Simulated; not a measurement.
# LuCa4S5O4, a composed functional: a self-consistent calculation at fixed positions

Program: an electronic-structure code (development build), plane waves with its own PAW datasets. The cell is a known structure type with other elements put in, at an estimated volume. It was generated, and needn't be a real material.

## Input

Lengths are in Å, energies in eV and positions fractional. Keys for the starting density, mixing and convergence are left out.

```yaml
crystal:
  lattice:
    - [0.0, 3.861006, 0.0]
    - [3.861006, 0.0, 0.0]
    - [1.930503, 1.930503, -17.368127]
  atoms:
    - { symbol: Lu, position: [0.5, 0.5, 0.0] }
    - { symbol: Ca, position: [0.11378, 0.11378, 0.77244] }
    - { symbol: Ca, position: [0.88622, 0.88622, 0.22756] }
    - { symbol: Ca, position: [0.30807, 0.30807, 0.38386] }
    - { symbol: Ca, position: [0.69193, 0.69193, 0.61614] }
    - { symbol: S, position: [0.0, 0.0, 0.0] }
    - { symbol: S, position: [0.2229, 0.2229, 0.5542] }
    - { symbol: S, position: [0.7771, 0.7771, 0.4458] }
    - { symbol: S, position: [0.4232, 0.4232, 0.1536] }
    - { symbol: S, position: [0.5768, 0.5768, 0.8464] }
    - { symbol: O, position: [0.6515, 0.1515, 0.697] }
    - { symbol: O, position: [0.1515, 0.6515, 0.697] }
    - { symbol: O, position: [0.3485, 0.8485, 0.303] }
    - { symbol: O, position: [0.8485, 0.3485, 0.303] }
kpoints:
  mp_grid: { grid: [5, 5, 1], shift: [0.5, 0.5, 0.5] }
magnetization:
  spin_polarized: false
scf:
  occupations: { method: fermi_dirac }
  lower_state_search: "off"
hamiltonian:
  pseudopotentials: { kind: paw }
  xc: { exchange: r2scan, correlation: pbe }
basis:
  ecutwfc: 500
```

## Result

- Free energy: -28842.5057 eV per cell, -2060.1790 eV per atom (its zero depends on the PAW datasets)
- Energy extrapolated to zero smearing: -28842.2155 eV per cell
- Valence electrons: 119
- k-points at the start of the run: 9
- Spin: not polarised

Electrons near each atom are the smooth valence density's integral over a sphere (radii in Å: Lu 1.40, Ca 1.40, S 1.32, O 0.95). The spheres may overlap, only waves up to 11 Å⁻¹ are summed, and the values aren't ionic charges.

| Atom | Electrons |
|---|---|
| Lu 1 | 22.77 |
| Ca 2 | 8.53 |
| Ca 3 | 8.53 |
| Ca 4 | 8.52 |
| Ca 5 | 8.52 |
| S 6 | 5.41 |
| S 7 | 5.06 |
| S 8 | 5.06 |
| S 9 | 5.22 |
| S 10 | 5.22 |
| O 11 | 5.50 |
| O 12 | 5.50 |
| O 13 | 5.50 |
| O 14 | 5.50 |

Long-wave Fourier components of the smooth valence density, as its integral over the cell times exp(-iG·r), in electrons:

| h k l | d, Å | Re | Im |
|---|---|---|---|
| 0 0 1 | 17.368 | 6.49 | 0.00 |
| 0 0 2 | 8.684 | -0.36 | 0.00 |
| 0 0 3 | 5.789 | 34.1 | 0.00 |
| 0 0 4 | 4.342 | 22.9 | 0.00 |
| 0 1 0 | 3.837 | -15.6 | 0.00 |
| 0 1 1 | 3.837 | -15.6 | 0.00 |
| 1 0 0 | 3.837 | -15.6 | 0.00 |
| 1 0 1 | 3.837 | -15.6 | 0.00 |
| 0 1 2 | 3.663 | -15.1 | 0.00 |
| 0 1 -1 | 3.663 | -15.1 | 0.00 |
| 1 0 2 | 3.663 | -15.1 | 0.00 |
| 1 0 -1 | 3.663 | -15.1 | 0.00 |
| 0 0 5 | 3.474 | 22.8 | 0.00 |
| 0 1 3 | 3.375 | -28.8 | 0.00 |

This state isn't known to be the ground state.
